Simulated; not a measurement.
# Se4HgIn2, a composed functional: a self-consistent calculation at fixed positions

Program: an electronic-structure code (development build), plane waves with its own PAW datasets. The cell is a known structure type with other elements put in, at an estimated volume, with no exact symmetry. It was generated, and needn't be a real material.

## Input

Lengths are in Å, energies in eV and positions fractional. Keys for the starting density, mixing and convergence are left out.

```yaml
crystal:
  lattice:
    - [0.27279813, 5.72495298, 0.15775538]
    - [5.60798886, 0.27279813, 0.00588225]
    - [2.93437257, 2.83739809, -5.73217087]
  atoms:
    - { symbol: Se, position: [0.368968, 0.384036, 0.707875] }
    - { symbol: Se, position: [0.557933, 0.048886, 0.295461] }
    - { symbol: Se, position: [0.846183, 0.852791, 0.722034] }
    - { symbol: Se, position: [0.167515, 0.601016, 0.223413] }
    - { symbol: Hg, position: [0.034369, 0.996275, 0.051989] }
    - { symbol: In, position: [0.719606, 0.250171, 0.492651] }
    - { symbol: In, position: [0.515204, 0.520667, 0.974642] }
kpoints:
  mp_grid: { grid: [4, 4, 3], shift: [0.0, 0.5, 0.0] }
magnetization:
  spin_polarized: false
scf:
  occupations: { method: fermi_dirac }
  lower_state_search: "off"
hamiltonian:
  pseudopotentials: { kind: paw }
  xc: { exchange: { rpbe: 0.88, rpw86: 0.12 }, correlation: pbesol }
basis:
  ecutwfc: 420
```

## Result

- Free energy: -47031.3682 eV per cell, -6718.7669 eV per atom (its zero depends on the PAW datasets)
- Energy extrapolated to zero smearing: -47031.3681 eV per cell
- Valence electrons: 110
- k-points at the start of the run: 24
- Spin: not polarised

Electrons near each atom are the smooth valence density's integral over a sphere (radii in Å: Se 1.40, Hg 1.40, In 1.40). The spheres may overlap, only waves up to 11 Å⁻¹ are summed, and the values aren't ionic charges.

| Atom | Electrons |
|---|---|
| Se 1 | 15.24 |
| Se 2 | 15.03 |
| Se 3 | 15.30 |
| Se 4 | 15.52 |
| Hg 5 | 18.78 |
| In 6 | 11.77 |
| In 7 | 11.84 |

Long-wave Fourier components of the smooth valence density, as the integral over the cell of the density times exp(-iG·r), in electrons:

| h k l | d, Å | Re | Im |
|---|---|---|---|
| 0 0 1 | 5.807 | 8.40 | -4.17 |
| 1 0 0 | 5.231 | -3.64 | 1.77 |
| 0 1 1 | 5.040 | 2.82 | 4.59 |
| 0 1 0 | 5.032 | 6.47 | -2.66 |
| 1 0 1 | 5.008 | 3.63 | -17.6 |
| 1 1 1 | 4.197 | 13.1 | -11.8 |
| 1 -1 0 | 3.811 | 15.4 | 2.58 |
| 1 1 0 | 3.467 | 18.7 | 39.7 |
| 1 1 2 | 3.340 | 44.2 | -48.7 |
| 1 0 -1 | 3.288 | 18.7 | -10.3 |
| 1 -1 -1 | 3.244 | 21.9 | -42.1 |
| 0 1 2 | 3.185 | 7.30 | -11.6 |
| 0 1 -1 | 3.180 | -0.03 | 19.8 |
| 1 -1 1 | 3.132 | 26.4 | 39.4 |

This state isn't known to be the ground state.
